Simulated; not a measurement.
# Cu2H4K2, HSE06: a self-consistent calculation at fixed positions

Program: an electronic-structure code (development build), plane waves with its own PAW datasets. The cell is a known structure type with other elements put in, at an estimated volume. It was generated, and needn't be a real material.

## Input

Lengths are in Å, energies in eV and positions fractional. Keys for the starting density, mixing and convergence are left out.

```yaml
crystal:
  lattice:
    - [4.787346, 0.0, 0.0]
    - [0.0, 4.787346, 0.0]
    - [0.0, 0.0, 8.051309]
  atoms:
    - { symbol: Cu, position: [0.5, 0.5, 0.0] }
    - { symbol: Cu, position: [0.5, 0.5, 0.5] }
    - { symbol: H, position: [0.1219, 0.5, 0.5] }
    - { symbol: H, position: [0.5, 0.1219, 0.0] }
    - { symbol: H, position: [0.8781, 0.5, 0.5] }
    - { symbol: H, position: [0.5, 0.8781, 0.0] }
    - { symbol: K, position: [0.0, 0.0, 0.25] }
    - { symbol: K, position: [0.0, 0.0, 0.75] }
kpoints:
  mp_grid: { grid: [2, 2, 1], shift: [0, 0, 0] }
magnetization:
  spin_polarized: false
scf:
  occupations: { method: fermi_dirac, width: 0.0294 }
hamiltonian:
  pseudopotentials: { kind: paw }
  xc: hse06
basis:
  ecutwfc: 420
```

## Result

The hybrid ran on the mesh above. Its free energy and density were then corrected to a 4×4×3 mesh, by adding the change that a PBE run showed between the two meshes.

- Free energy: -16386.6095 eV per cell, -2048.3262 eV per atom (its zero depends on the PAW datasets)
- Valence electrons: 60
- k-points at the start of the run: 3
- Spin: not polarised

Electrons near each atom are the smooth valence density's integral over a sphere (radii in Å: Cu 1.40, H 0.66, K 1.40). The spheres may overlap, only waves up to 11 Å⁻¹ are summed, and the values aren't ionic charges.

| Atom | Electrons |
|---|---|
| Cu 1 | 18.30 |
| Cu 2 | 18.30 |
| H 3 | 0.63 |
| H 4 | 0.63 |
| H 5 | 0.63 |
| H 6 | 0.63 |
| K 7 | 7.75 |
| K 8 | 7.75 |

Long-wave Fourier components of the smooth valence density, as its integral over the cell times exp(-iG·r), in electrons:

| h k l | d, Å | Re | Im |
|---|---|---|---|
| 0 1 0 | 4.787 | -21.2 | 0.00 |
| 1 0 0 | 4.787 | -21.2 | 0.00 |
| 0 1 1 | 4.115 | 3.12 | 0.00 |
| 0 1 -1 | 4.115 | 3.12 | 0.00 |
| 1 0 1 | 4.115 | -3.12 | 0.00 |
| 1 0 -1 | 4.115 | -3.12 | 0.00 |
| 0 0 2 | 4.026 | 23.6 | 0.00 |
| 1 1 0 | 3.385 | 39.7 | 0.00 |
| 1 -1 0 | 3.385 | 39.7 | 0.00 |
| 0 1 2 | 3.081 | -40.4 | 0.00 |
| 0 1 -2 | 3.081 | -40.4 | 0.00 |
| 1 0 2 | 3.081 | -40.4 | 0.00 |
| 1 0 -2 | 3.081 | -40.4 | 0.00 |
| 1 1 2 | 2.591 | 16.7 | 0.00 |

This state isn't known to be the ground state.
